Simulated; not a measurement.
# GaSrLi2S4, a composed functional: a self-consistent calculation at fixed positions

Program: an electronic-structure code (development build), plane waves with its own PAW datasets. The cell is a known structure type with other elements put in, at an estimated volume. It was generated, and needn't be a real material.

## Input

Lengths are in Å, energies in eV and positions fractional. Keys for the starting density, mixing and convergence are left out.

```yaml
crystal:
  lattice:
    - [-3.254133, 3.254133, 3.869384]
    - [3.254133, -3.254133, 3.869384]
    - [3.254133, 3.254133, -3.869384]
  atoms:
    - { symbol: Ga, position: [0.0, 0.0, 0.0] }
    - { symbol: Sr, position: [0.5, 0.5, 0.0] }
    - { symbol: Li, position: [0.25, 0.75, 0.5] }
    - { symbol: Li, position: [0.75, 0.25, 0.5] }
    - { symbol: S, position: [0.03526, 0.03526, 0.4132] }
    - { symbol: S, position: [0.96474, 0.37794, 0.0] }
    - { symbol: S, position: [0.62206, 0.62206, 0.5868] }
    - { symbol: S, position: [0.37794, 0.96474, 0.0] }
kpoints:
  mp_grid: { grid: [2, 2, 2], shift: [0, 0, 0] }
magnetization:
  spin_polarized: false
scf:
  occupations: { method: fermi_dirac }
hamiltonian:
  pseudopotentials: { kind: paw }
  xc:
    exchange: pbe
    correlation: pbe
    exx: { coeff: 0.202, omega: 0.196 }
basis:
  ecutwfc: 420
```

## Result

The hybrid ran on the mesh above. Its free energy and density were then corrected to a 4×4×4 mesh, by adding the change that a PBE run showed between the two meshes.

- Free energy: -11358.5577 eV per cell, -1419.8197 eV per atom (its zero depends on the PAW datasets)
- Valence electrons: 53
- k-points at the start of the run: 4
- Spin: not polarised

Electrons near each atom are the smooth valence density's integral over a sphere (radii in Å: Ga 1.40, Sr 1.40, Li 1.40, S 1.32). The spheres may overlap, only waves up to 11 Å⁻¹ are summed, and the values aren't ionic charges.

| Atom | Electrons |
|---|---|
| Ga 1 | 12.21 |
| Sr 2 | 8.02 |
| Li 3 | 2.94 |
| Li 4 | 2.94 |
| S 5 | 5.34 |
| S 6 | 5.34 |
| S 7 | 5.34 |
| S 8 | 5.34 |

Long-wave Fourier components of the smooth valence density, as its integral over the cell times exp(-iG·r), in electrons:

| h k l | d, Å | Re | Im |
|---|---|---|---|
| 0 1 0 | 4.981 | 6.24 | 0.00 |
| 0 1 -1 | 4.981 | 6.24 | 0.00 |
| 1 0 0 | 4.981 | 6.24 | 0.00 |
| 1 0 -1 | 4.981 | 6.24 | 0.00 |
| 1 -1 0 | 4.602 | 14.2 | 0.00 |
| 0 0 1 | 4.602 | 14.2 | 0.00 |
| 1 1 -1 | 3.869 | 3.57 | 0.00 |
| 1 -1 1 | 3.254 | 7.86 | 0.00 |
| 1 -1 -1 | 3.254 | 7.86 | 0.00 |
| 0 2 -1 | 2.962 | 16.8 | 8.09 |
| 1 1 0 | 2.962 | 16.8 | -8.09 |
| 1 1 -2 | 2.962 | 16.8 | -8.09 |
| 2 0 -1 | 2.962 | 16.8 | 8.09 |
| 1 -2 0 | 2.724 | 3.49 | -3.93 |

This state isn't known to be the ground state.
